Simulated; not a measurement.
# O6V2Sb2, a composed functional: a self-consistent calculation at fixed positions

Program: an electronic-structure code (development build), plane waves with its own PAW datasets. The cell is a known structure type with other elements put in, at an estimated volume. It was generated, and needn't be a real material.

## Input

Lengths are in Å, energies in eV and positions fractional. Keys for the starting density, mixing and convergence are left out.

```yaml
crystal:
  lattice:
    - [1.64126165, 2.84274443, 0.0]
    - [-1.64126165, 2.84274443, 0.0]
    - [0.0, 0.0, 11.93906298]
  atoms:
    - { symbol: O, position: [0.3333, 0.3334, 0.0861] }
    - { symbol: O, position: [0.6666, 0.6667, 0.5861] }
    - { symbol: O, position: [0.3333, 0.3334, 0.4139] }
    - { symbol: O, position: [0.6667, 0.6667, 0.9139] }
    - { symbol: O, position: [0.0, 0.0, 0.25] }
    - { symbol: O, position: [0.0, 0.0, 0.75] }
    - { symbol: V, position: [0.3333, 0.3334, 0.25] }
    - { symbol: V, position: [0.6666, 0.6667, 0.75] }
    - { symbol: Sb, position: [0.0, 0.0, 0.0] }
    - { symbol: Sb, position: [0.0, 0.0, 0.5] }
kpoints:
  mp_grid: { grid: [6, 6, 2], shift: [0.0, 0.0, 0.0] }
magnetization:
  spin_polarized: false
scf:
  occupations: { method: fermi_dirac }
  lower_state_search: "off"
hamiltonian:
  pseudopotentials: { kind: paw }
  xc: { exchange: { b88: 0.84, pbe: 0.16 }, correlation: pbesol }
basis:
  ecutwfc: 420
```

## Result

- Free energy: -22282.1852 eV per cell, -2228.2185 eV per atom (its zero depends on the PAW datasets)
- Energy extrapolated to zero smearing: -22282.0741 eV per cell
- Valence electrons: 92
- k-points at the start of the run: 40
- Spin: not polarised

Electrons near each atom are the smooth valence density's integral over a sphere (radii in Å: O 0.95, V 1.40, Sb 1.40). The spheres may overlap, only waves up to 11 Å⁻¹ are summed, and the values aren't ionic charges.

| Atom | Electrons |
|---|---|
| O 1 | 5.82 |
| O 2 | 5.82 |
| O 3 | 5.82 |
| O 4 | 5.82 |
| O 5 | 5.80 |
| O 6 | 5.80 |
| V 7 | 13.27 |
| V 8 | 13.27 |
| Sb 9 | 13.39 |
| Sb 10 | 13.39 |

Long-wave Fourier components of the smooth valence density, as its integral over the cell times exp(-iG·r), in electrons:

| h k l | d, Å | Re | Im |
|---|---|---|---|
| 0 0 2 | 5.970 | 1.96 | 0.00 |
| 0 0 4 | 2.985 | 33.0 | 0.00 |
| 0 1 0 | 2.843 | 8.92 | 0.01 |
| 1 0 0 | 2.843 | 8.92 | 0.00 |
| 1 1 0 | 2.843 | 8.92 | 0.00 |
| 0 1 1 | 2.765 | -21.2 | 0.01 |
| 0 1 -1 | 2.765 | 21.2 | -0.01 |
| 1 0 1 | 2.765 | -21.2 | 0.00 |
| 1 0 -1 | 2.765 | 21.2 | 0.01 |
| 1 1 1 | 2.765 | 21.2 | 0.00 |
| 1 1 -1 | 2.765 | -21.2 | 0.00 |
| 0 1 2 | 2.567 | 11.1 | 0.00 |
| 0 1 -2 | 2.567 | 11.1 | 0.00 |
| 1 0 2 | 2.567 | 11.1 | 0.00 |

This state isn't known to be the ground state.
